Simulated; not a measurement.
# Ni2Ru2As2, a composed functional: a self-consistent calculation at fixed positions

Program: an electronic-structure code (development build), plane waves with its own PAW datasets. The cell is a known structure type with other elements put in, then strained and with its atoms displaced. It was generated, and needn't be a real material.

## Input

Lengths are in Å, energies in eV and positions fractional. Keys for the starting density, mixing and convergence are left out.

```yaml
crystal:
  lattice:
    - [3.623242, 0.021155, 0.032238]
    - [0.021155, 3.477224, 0.021984]
    - [0.055918, 0.038133, 6.151842]
  atoms:
    - { symbol: Ni, position: [0.744253, 0.232631, 0.996071] }
    - { symbol: Ni, position: [0.30789, 0.794254, 0.013458] }
    - { symbol: Ru, position: [0.254065, 0.193758, 0.334124] }
    - { symbol: Ru, position: [0.758741, 0.723535, 0.647328] }
    - { symbol: As, position: [0.264032, 0.238352, 0.717961] }
    - { symbol: As, position: [0.692637, 0.768987, 0.23278] }
kpoints:
  mp_grid: { grid: [5, 5, 3], shift: [0.5, 0.5, 0.5] }
magnetization:
  spin_polarized: false
scf:
  occupations: { method: fermi_dirac }
  lower_state_search: "off"
hamiltonian:
  pseudopotentials: { kind: paw }
  xc: { exchange: r2scan, correlation: pbesol }
basis:
  ecutwfc: 500
```

## Result

- Free energy: -33235.3419 eV per cell, -5539.2236 eV per atom (its zero depends on the PAW datasets)
- Energy extrapolated to zero smearing: -33235.2449 eV per cell
- Valence electrons: 98
- k-points at the start of the run: 38
- Spin: not polarised

Electrons near each atom are the smooth valence density's integral over a sphere (radii in Å: Ni 1.38, Ru 1.40, As 1.40). The spheres may overlap, only waves up to 11 Å⁻¹ are summed, and the values aren't ionic charges.

| Atom | Electrons |
|---|---|
| Ni 1 | 18.35 |
| Ni 2 | 18.66 |
| Ru 3 | 15.47 |
| Ru 4 | 15.26 |
| As 5 | 14.69 |
| As 6 | 15.36 |

Long-wave Fourier components of the smooth valence density, as its integral over the cell times exp(-iG·r), in electrons:

| h k l | d, Å | Re | Im |
|---|---|---|---|
| 0 0 1 | 6.151 | 16.6 | -2.11 |
| 1 0 0 | 3.623 | -10.5 | 0.28 |
| 0 1 0 | 3.477 | 9.74 | 0.02 |
| 1 0 1 | 3.146 | -4.46 | 6.96 |
| 1 0 -1 | 3.097 | -7.34 | -0.74 |
| 0 0 2 | 3.075 | 0.46 | -8.79 |
| 0 1 1 | 3.043 | 10.2 | -3.63 |
| 0 1 -1 | 3.011 | -1.16 | 6.47 |
| 1 1 0 | 2.523 | -10.9 | -11.2 |
| 1 -1 0 | 2.494 | 6.97 | -0.10 |
| 1 0 2 | 2.365 | 8.51 | 3.61 |
| 1 1 1 | 2.352 | 25.8 | -4.39 |
| 1 0 -2 | 2.324 | -10.4 | 1.44 |
| 0 1 2 | 2.318 | 15.9 | 2.83 |

This state isn't known to be the ground state.
